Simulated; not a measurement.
# Ni2TiGa, PBEsol: a self-consistent calculation at fixed positions

Program: an electronic-structure code (development build), plane waves with its own PAW datasets. The cell matches entry 1522461 of the Crystallography Open Database, at 1.032 times its volume per atom.

## Input

Lengths are in Å, energies in eV and positions fractional. Keys for the starting density, mixing and convergence are left out.

```yaml
crystal:
  lattice:
    - [0.0, 2.9711, 2.9711]
    - [2.9711, 0.0, 2.9711]
    - [2.9711, 2.9711, 0.0]
  atoms:
    - { symbol: Ni, position: [0.25, 0.25, 0.25] }
    - { symbol: Ni, position: [0.75, 0.75, 0.75] }
    - { symbol: Ti, position: [0.5, 0.5, 0.5] }
    - { symbol: Ga, position: [0.0, 0.0, 0.0] }
kpoints:
  mp_grid: { grid: [5, 5, 5], shift: [0.0, 0.0, 0.0] }
magnetization:
  spin_polarized: false
scf:
  occupations: { method: gaussian, width: 0.2005 }
  lower_state_search: "off"
hamiltonian:
  pseudopotentials: { kind: paw }
  xc: pbesol
basis:
  ecutwfc: 420
```

## Result

- Free energy: -17829.2816 eV per cell, -4457.3204 eV per atom (its zero depends on the PAW datasets)
- Energy extrapolated to zero smearing: -17829.2432 eV per cell
- Valence electrons: 61
- k-points at the start of the run: 10
- Spin: not polarised

Electrons near each atom are the smooth valence density's integral over a sphere (radii in Å: Ni 1.38, Ti 1.40, Ga 1.40). The spheres may overlap, only waves up to 11 Å⁻¹ are summed, and the values aren't ionic charges.

| Atom | Electrons |
|---|---|
| Ni 1 | 17.91 |
| Ni 2 | 17.91 |
| Ti 3 | 11.08 |
| Ga 4 | 12.49 |

Long-wave Fourier components of the smooth valence density, as its integral over the cell times exp(-iG·r), in electrons:

| h k l | d, Å | Re | Im |
|---|---|---|---|
| 0 0 1 | 3.431 | 1.71 | 0.00 |
| 0 1 0 | 3.431 | 1.71 | 0.00 |
| 1 0 0 | 3.431 | 1.71 | 0.00 |
| 1 1 1 | 3.431 | 1.71 | 0.00 |
| 0 1 1 | 2.971 | -10.9 | 0.00 |
| 1 0 1 | 2.971 | -10.9 | 0.00 |
| 1 1 0 | 2.971 | -10.9 | 0.00 |
| 0 1 -1 | 2.101 | 34.0 | 0.00 |
| 1 0 -1 | 2.101 | 34.0 | 0.00 |
| 1 1 2 | 2.101 | 34.0 | 0.00 |
| 1 2 1 | 2.101 | 34.0 | 0.00 |
| 1 -1 0 | 2.101 | 34.0 | 0.00 |
| 2 1 1 | 2.101 | 34.0 | 0.00 |
| 0 1 2 | 1.792 | 2.22 | 0.00 |

This state isn't known to be the ground state.
